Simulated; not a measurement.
# Cr2S2, PBE: a self-consistent calculation at fixed positions

Program: an electronic-structure code (development build), plane waves with its own PAW datasets. The cell is a known structure type with other elements put in, at an estimated volume. It was generated, and needn't be a real material.

## Input

Lengths are in Å, energies in eV and positions fractional. Keys for the starting density, mixing and convergence are left out.

```yaml
crystal:
  lattice:
    - [0.0, 2.508455, 2.508455]
    - [2.508455, 0.0, 2.508455]
    - [5.01691, 5.01691, 0.0]
  atoms:
    - { symbol: Cr, position: [0.0, 0.0, 0.0], spin: 2.5, spin_axis: [0.0, 0.0, 1.0] }
    - { symbol: S, position: [0.5, 0.5, 0.25] }
    - { symbol: Cr, position: [0.0, 0.0, 0.5], spin: 2.5, spin_axis: [0.86603, 0.0, -0.5] }
    - { symbol: S, position: [0.5, 0.5, 0.75] }
kpoints:
  mp_grid: { grid: [6, 6, 3], shift: [0.0, 0.0, 0.0] }
magnetization:
  noncollinear: true
  spin_orbit: false
scf:
  occupations: { method: fermi_dirac }
hamiltonian:
  pseudopotentials: { kind: paw }
  xc: pbe
basis:
  ecutwfc: 420
```

## Result

The moments were held by a constraint that the input above leaves out: spin_locking {"lock_directions": true}.

- Free energy: -8561.1701 eV per cell, -2140.2925 eV per atom (its zero depends on the PAW datasets)
- Energy extrapolated to zero smearing: -8561.1170 eV per cell
- Valence electrons: 40
- k-points at the start of the run: 108 (the crystal's symmetry wasn't imposed)
- Spin: spinor wavefunctions
- Total spin moment of the cell: about (3.1, 0.0, 1.8) μB

Electrons near each atom are the smooth valence density's integral over a sphere (radii in Å: Cr 1.40, S 1.32). The spheres may overlap, only waves up to 11 Å⁻¹ are summed, and the values aren't ionic charges. The spin moments are the program's own, under a smooth weight round each atom that overlaps its neighbours', so an atom can show some of a neighbour's spin and they needn't add up to the total.

| Atom | Electrons | Spin moment (x, y, z), μB |
|---|---|---|
| Cr 1 | 13.19 | 0.01, 0.00, 3.04 |
| S 2 | 5.53 | 0.07, 0.00, 0.04 |
| Cr 3 | 13.19 | 2.64, 0.00, -1.51 |
| S 4 | 5.53 | 0.07, 0.00, 0.04 |

Long-wave Fourier components of the smooth valence density, as the integral over the cell of the density times exp(-iG·r), in electrons:

| h k l | d, Å | Re | Im |
|---|---|---|---|
| 0 0 2 | 2.897 | 13.4 | 0.00 |
| 0 1 0 | 2.897 | 13.4 | 0.00 |
| 1 0 0 | 2.897 | 13.4 | 0.00 |
| 1 1 2 | 2.897 | 13.4 | 0.00 |
| 0 1 2 | 2.509 | 20.1 | 0.00 |
| 1 0 2 | 2.509 | 20.1 | 0.00 |
| 1 1 0 | 2.509 | 20.1 | 0.00 |
| 0 1 -2 | 1.774 | 12.4 | 0.00 |
| 1 0 -2 | 1.774 | 12.4 | 0.00 |
| 1 1 4 | 1.774 | 12.4 | 0.00 |
| 1 2 2 | 1.774 | 12.4 | 0.00 |
| 1 -1 0 | 1.774 | 12.4 | 0.00 |
| 2 1 2 | 1.774 | 12.4 | 0.00 |
| 0 1 4 | 1.513 | 9.29 | 0.00 |
